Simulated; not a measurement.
# B4K2Li2, a composed functional: a self-consistent calculation at fixed positions

Program: an electronic-structure code (development build), plane waves with its own PAW datasets. The cell is disordered. It was generated, and needn't be a real material.

## Input

Lengths are in Å, energies in eV and positions fractional. Keys for the starting density, mixing and convergence are left out.

```yaml
crystal:
  lattice:
    - [5.363405, 0.061756, 0.310348]
    - [-0.051302, 4.092132, 0.479076]
    - [-0.967356, -0.115214, 6.122574]
  atoms:
    - { symbol: B, position: [0.510418, 0.590998, 0.769219] }
    - { symbol: B, position: [0.414467, 0.181053, 0.611511] }
    - { symbol: B, position: [0.599191, 0.766723, 0.480238] }
    - { symbol: B, position: [0.758022, 0.196549, 0.479897] }
    - { symbol: K, position: [0.100245, 0.714224, 0.484859] }
    - { symbol: K, position: [0.46002, 0.041716, 0.047974] }
    - { symbol: Li, position: [0.970483, 0.275408, 0.146204] }
    - { symbol: Li, position: [0.939372, 0.809658, 0.915898] }
kpoints:
  mp_grid: { grid: [4, 5, 3], shift: [0.5, 0.0, 0.0] }
magnetization:
  spin_polarized: false
scf:
  occupations: { method: fermi_dirac }
  lower_state_search: "off"
hamiltonian:
  pseudopotentials: { kind: paw }
  xc: { exchange: { rpbe: 0.75, b88: 0.25 }, correlation: lda }
basis:
  ecutwfc: 420
```

## Result

- Free energy: -4174.0222 eV per cell, -521.7528 eV per atom (its zero depends on the PAW datasets)
- Energy extrapolated to zero smearing: -4173.9503 eV per cell
- Valence electrons: 36
- k-points at the start of the run: 30
- Spin: not polarised

Electrons near each atom are the smooth valence density's integral over a sphere (radii in Å: B 1.15, K 1.40, Li 1.40). The spheres may overlap, only waves up to 11 Å⁻¹ are summed, and the values aren't ionic charges.

| Atom | Electrons |
|---|---|
| B 1 | 2.47 |
| B 2 | 2.41 |
| B 3 | 2.50 |
| B 4 | 2.43 |
| K 5 | 8.08 |
| K 6 | 8.00 |
| Li 7 | 2.59 |
| Li 8 | 2.55 |

Long-wave Fourier components of the smooth valence density, as its integral over the cell times exp(-iG·r), in electrons:

| h k l | d, Å | Re | Im |
|---|---|---|---|
| 0 0 1 | 6.139 | -3.25 | -0.17 |
| 1 0 0 | 5.346 | -2.78 | -1.94 |
| 1 0 -1 | 4.247 | -5.86 | 3.17 |
| 0 1 0 | 4.100 | 5.07 | 3.82 |
| 1 0 1 | 3.845 | -5.28 | -1.27 |
| 0 1 1 | 3.578 | 3.22 | -7.47 |
| 1 1 0 | 3.278 | -2.85 | 4.12 |
| 0 1 -1 | 3.263 | 7.31 | -3.17 |
| 1 -1 0 | 3.229 | -7.25 | -4.59 |
| 0 0 2 | 3.069 | 11.4 | -2.23 |
| 1 -1 -1 | 3.037 | -0.40 | -4.14 |
| 1 1 1 | 2.914 | -7.64 | -2.53 |
| 1 1 -1 | 2.870 | -4.32 | -5.44 |
| 1 0 -2 | 2.785 | 2.17 | -5.50 |

This state isn't known to be the ground state.
